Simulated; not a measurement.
# Cu2F8Na4, a composed functional: a self-consistent calculation at fixed positions

Program: an electronic-structure code (development build), plane waves with its own PAW datasets. The cell is strained, with displaced atoms. It was generated, and needn't be a real material.

## Input

Lengths are in Å, energies in eV and positions fractional. Keys for the starting density, mixing and convergence are left out.

```yaml
crystal:
  lattice:
    - [3.287722, 0.003444, -0.019822]
    - [0.009879, 9.482279, -0.028388]
    - [-0.279375, -0.017243, 5.669609]
  atoms:
    - { symbol: Cu, position: [0.982497, 0.00659, 0.993959] }
    - { symbol: Cu, position: [0.008305, 0.488114, 0.495483] }
    - { symbol: F, position: [0.594271, 0.447825, 0.269572] }
    - { symbol: F, position: [0.430255, 0.947704, 0.226942] }
    - { symbol: F, position: [0.421911, 0.555068, 0.73761] }
    - { symbol: F, position: [0.552839, 0.040575, 0.75858] }
    - { symbol: Na, position: [0.504155, 0.182621, 0.419262] }
    - { symbol: Na, position: [0.487306, 0.682681, 0.069567] }
    - { symbol: Na, position: [0.480943, 0.815936, 0.575481] }
    - { symbol: Na, position: [0.514652, 0.322317, 0.937235] }
    - { symbol: F, position: [0.985302, 0.196803, 0.125451] }
    - { symbol: F, position: [0.957276, 0.69043, 0.365041] }
    - { symbol: F, position: [0.986706, 0.808434, 0.892498] }
    - { symbol: F, position: [0.01774, 0.310486, 0.647016] }
kpoints:
  mp_grid: { grid: [6, 2, 3], shift: [0.5, 0.0, 0.0] }
magnetization:
  spin_polarized: false
scf:
  occupations: { method: fermi_dirac }
  lower_state_search: "off"
hamiltonian:
  pseudopotentials: { kind: paw }
  xc: { exchange: r2scan, correlation: pbe }
basis:
  ecutwfc: 500
```

## Result

- Free energy: -25704.2563 eV per cell, -1836.0183 eV per atom (its zero depends on the PAW datasets)
- Energy extrapolated to zero smearing: -25704.1192 eV per cell
- Valence electrons: 130
- k-points at the start of the run: 18
- Spin: not polarised

Electrons near each atom are the smooth valence density's integral over a sphere (radii in Å: Cu 1.40, F 0.96, Na 1.40). The spheres may overlap, only waves up to 11 Å⁻¹ are summed, and the values aren't ionic charges.

| Atom | Electrons |
|---|---|
| Cu 1 | 18.70 |
| Cu 2 | 18.81 |
| F 3 | 6.76 |
| F 4 | 6.73 |
| F 5 | 6.73 |
| F 6 | 6.74 |
| Na 7 | 8.28 |
| Na 8 | 8.40 |
| Na 9 | 8.30 |
| Na 10 | 8.39 |
| F 11 | 6.77 |
| F 12 | 6.74 |
| F 13 | 6.76 |
| F 14 | 6.76 |

Long-wave Fourier components of the smooth valence density, as the integral over the cell of the density times exp(-iG·r), in electrons:

| h k l | d, Å | Re | Im |
|---|---|---|---|
| 0 1 0 | 9.482 | -0.43 | -1.36 |
| 0 0 1 | 5.668 | 1.99 | -0.53 |
| 0 1 -1 | 4.878 | 31.1 | -0.28 |
| 0 1 1 | 4.852 | 30.3 | 1.73 |
| 0 2 0 | 4.741 | 14.4 | 2.29 |
| 0 2 -1 | 3.647 | 5.75 | -3.67 |
| 0 2 1 | 3.626 | -7.87 | -0.89 |
| 1 0 0 | 3.283 | 4.43 | 2.16 |
| 0 3 0 | 3.161 | 2.14 | -4.56 |
| 1 1 0 | 3.104 | 2.29 | -1.35 |
| 1 -1 0 | 3.100 | -4.09 | 3.56 |
| 1 0 -1 | 2.911 | -2.32 | 2.68 |
| 0 0 2 | 2.834 | 22.0 | 1.28 |
| 1 1 -1 | 2.787 | 49.4 | 1.31 |

This state isn't known to be the ground state.
